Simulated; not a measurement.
# ClLuO4As2, PBE: a self-consistent calculation at fixed positions

Program: an electronic-structure code (development build), plane waves with its own PAW datasets. The cell is a known structure type with other elements put in, then strained and with its atoms displaced. It was generated, and needn't be a real material.

## Input

Lengths are in Å, energies in eV and positions fractional. Keys for the starting density, mixing and convergence are left out.

```yaml
crystal:
  lattice:
    - [3.597126, -0.003764, -0.015982]
    - [-0.003764, 3.553188, 0.03581]
    - [-0.037021, 0.082949, 8.273566]
  atoms:
    - { symbol: Cl, position: [0.994062, 0.001465, 0.496459] }
    - { symbol: Lu, position: [0.995254, 0.999194, 0.997318] }
    - { symbol: O, position: [0.493683, 0.997116, 0.846749] }
    - { symbol: O, position: [0.993265, 0.496637, 0.849317] }
    - { symbol: O, position: [0.50504, 0.003052, 0.155406] }
    - { symbol: O, position: [0.014948, 0.502632, 0.14781] }
    - { symbol: As, position: [0.498935, 0.501799, 0.711673] }
    - { symbol: As, position: [0.507451, 0.491588, 0.282311] }
kpoints:
  mp_grid: { grid: [5, 5, 2], shift: [0.5, 0.0, 0.5] }
magnetization:
  spin_polarized: false
scf:
  occupations: { method: fermi_dirac, width: 0.0133 }
  lower_state_search: "off"
hamiltonian:
  pseudopotentials: { kind: paw }
  xc: pbe
basis:
  ecutwfc: 420
```

## Result

- Free energy: -27796.7535 eV per cell, -3474.5942 eV per atom (its zero depends on the PAW datasets)
- Energy extrapolated to zero smearing: -27796.7535 eV per cell
- Valence electrons: 86
- k-points at the start of the run: 25
- Spin: not polarised

Electrons near each atom are the smooth valence density's integral over a sphere (radii in Å: Cl 1.28, Lu 1.40, O 0.95, As 1.40). The spheres may overlap, only waves up to 11 Å⁻¹ are summed, and the values aren't ionic charges.

| Atom | Electrons |
|---|---|
| Cl 1 | 6.19 |
| Lu 2 | 23.51 |
| O 3 | 5.73 |
| O 4 | 5.74 |
| O 5 | 5.74 |
| O 6 | 5.74 |
| As 7 | 13.76 |
| As 8 | 13.85 |

Long-wave Fourier components of the smooth valence density, as its integral over the cell times exp(-iG·r), in electrons:

| h k l | d, Å | Re | Im |
|---|---|---|---|
| 0 0 1 | 8.272 | 24.3 | 0.15 |
| 0 0 2 | 4.136 | -2.88 | 0.10 |
| 1 0 0 | 3.597 | 1.60 | 0.87 |
| 0 1 0 | 3.553 | 1.57 | -0.42 |
| 1 0 -1 | 3.309 | 18.9 | -0.27 |
| 0 1 1 | 3.288 | 18.0 | 0.41 |
| 1 0 1 | 3.288 | 19.5 | 0.54 |
| 0 1 -1 | 3.241 | 19.2 | -0.01 |
| 0 0 3 | 2.757 | 8.54 | 1.23 |
| 1 0 -2 | 2.726 | 37.0 | -0.91 |
| 0 1 2 | 2.722 | 35.7 | 1.81 |
| 1 0 2 | 2.702 | 35.7 | 1.54 |
| 0 1 -2 | 2.669 | 34.6 | -0.96 |
| 1 -1 0 | 2.530 | 19.8 | -0.02 |

This state isn't known to be the ground state.
